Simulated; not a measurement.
# SePb, a composed functional: a self-consistent calculation at fixed positions

Program: an electronic-structure code (development build), plane waves with its own PAW datasets. The cell is a known structure type with other elements put in, at an estimated volume. It was generated, and needn't be a real material.

## Input

Lengths are in Å, energies in eV and positions fractional. Keys for the starting density, mixing and convergence are left out.

```yaml
crystal:
  lattice:
    - [0.0, 2.920097, 2.920097]
    - [2.920097, 0.0, 2.920097]
    - [2.920097, 2.920097, 0.0]
  atoms:
    - { symbol: Se, position: [0.5, 0.5, 0.5] }
    - { symbol: Pb, position: [0.0, 0.0, 0.0] }
kpoints:
  mp_grid: { grid: [3, 3, 3], shift: [0, 0, 0] }
magnetization:
  spin_polarized: false
scf:
  occupations: { method: fermi_dirac }
hamiltonian:
  pseudopotentials: { kind: paw }
  xc: { exchange: pbe, correlation: pbe, exx: { coeff: 0.172 } }
basis:
  ecutwfc: 420
```

## Result

The hybrid ran on the mesh above. Its free energy and density were then corrected to a 5×5×5 mesh, by adding the change that a PBE run showed between the two meshes.

- Free energy: -17377.6970 eV per cell, -8688.8485 eV per atom (its zero depends on the PAW datasets)
- Valence electrons: 30
- k-points at the start of the run: 4
- Spin: not polarised

Electrons near each atom are the smooth valence density's integral over a sphere (radii in Å: Se 1.40, Pb 1.40). The spheres may overlap, only waves up to 11 Å⁻¹ are summed, and the values aren't ionic charges.

| Atom | Electrons |
|---|---|
| Se 1 | 15.12 |
| Pb 2 | 11.99 |

Long-wave Fourier components of the smooth valence density, as its integral over the cell times exp(-iG·r), in electrons:

| h k l | d, Å | Re | Im |
|---|---|---|---|
| 0 0 1 | 3.372 | -3.39 | 0.00 |
| 0 1 0 | 3.372 | -3.39 | 0.00 |
| 1 0 0 | 3.372 | -3.39 | 0.00 |
| 1 1 1 | 3.372 | -3.39 | 0.00 |
| 0 1 1 | 2.920 | 18.0 | 0.00 |
| 1 0 1 | 2.920 | 18.0 | 0.00 |
| 1 1 0 | 2.920 | 18.0 | 0.00 |
| 0 1 -1 | 2.065 | 12.5 | 0.00 |
| 1 0 -1 | 2.065 | 12.5 | 0.00 |
| 1 1 2 | 2.065 | 12.5 | 0.00 |
| 1 2 1 | 2.065 | 12.5 | 0.00 |
| 1 -1 0 | 2.065 | 12.5 | 0.00 |
| 2 1 1 | 2.065 | 12.5 | 0.00 |
| 0 1 2 | 1.761 | -3.40 | 0.00 |

This state isn't known to be the ground state.
